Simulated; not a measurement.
# SRb2, BLYP: a self-consistent calculation at fixed positions

Program: an electronic-structure code (development build), plane waves with its own PAW datasets. The cell is a known structure type with other elements put in, at an estimated volume. It was generated, and needn't be a real material.

## Input

Lengths are in Å, energies in eV and positions fractional. Keys for the starting density, mixing and convergence are left out.

```yaml
crystal:
  lattice:
    - [0.0, 3.941021, 3.941021]
    - [3.941021, 0.0, 3.941021]
    - [3.941021, 3.941021, 0.0]
  atoms:
    - { symbol: S, position: [0.0, 0.0, 0.0] }
    - { symbol: Rb, position: [0.25, 0.25, 0.25] }
    - { symbol: Rb, position: [0.75, 0.75, 0.75] }
kpoints:
  mp_grid: { grid: [4, 4, 4], shift: [0.0, 0.0, 0.0] }
magnetization:
  spin_polarized: false
scf:
  occupations: { method: cold, width: 0.0642 }
  lower_state_search: "off"
hamiltonian:
  pseudopotentials: { kind: paw }
  xc: blyp
basis:
  ecutwfc: 420
```

## Result

- Free energy: -7469.2639 eV per cell, -2489.7546 eV per atom (its zero depends on the PAW datasets)
- Energy extrapolated to zero smearing: -7469.2639 eV per cell
- Valence electrons: 24
- k-points at the start of the run: 8
- Spin: not polarised

Electrons near each atom are the smooth valence density's integral over a sphere (radii in Å: S 1.32, Rb 1.40). The spheres may overlap, only waves up to 11 Å⁻¹ are summed, and the values aren't ionic charges.

| Atom | Electrons |
|---|---|
| S 1 | 5.23 |
| Rb 2 | 7.46 |
| Rb 3 | 7.46 |

Long-wave Fourier components of the smooth valence density, as its integral over the cell times exp(-iG·r), in electrons:

| h k l | d, Å | Re | Im |
|---|---|---|---|
| 0 0 1 | 4.551 | 4.62 | 0.00 |
| 0 1 0 | 4.551 | 4.62 | 0.00 |
| 1 0 0 | 4.551 | 4.62 | 0.00 |
| 1 1 1 | 4.551 | 4.62 | 0.00 |
| 0 1 1 | 3.941 | -7.09 | 0.00 |
| 1 0 1 | 3.941 | -7.09 | 0.00 |
| 1 1 0 | 3.941 | -7.09 | 0.00 |
| 0 1 -1 | 2.787 | 9.79 | 0.00 |
| 1 0 -1 | 2.787 | 9.79 | 0.00 |
| 1 1 2 | 2.787 | 9.79 | 0.00 |
| 1 2 1 | 2.787 | 9.79 | 0.00 |
| 1 -1 0 | 2.787 | 9.79 | 0.00 |
| 2 1 1 | 2.787 | 9.79 | 0.00 |
| 0 1 2 | 2.377 | 1.44 | 0.00 |

This state isn't known to be the ground state.
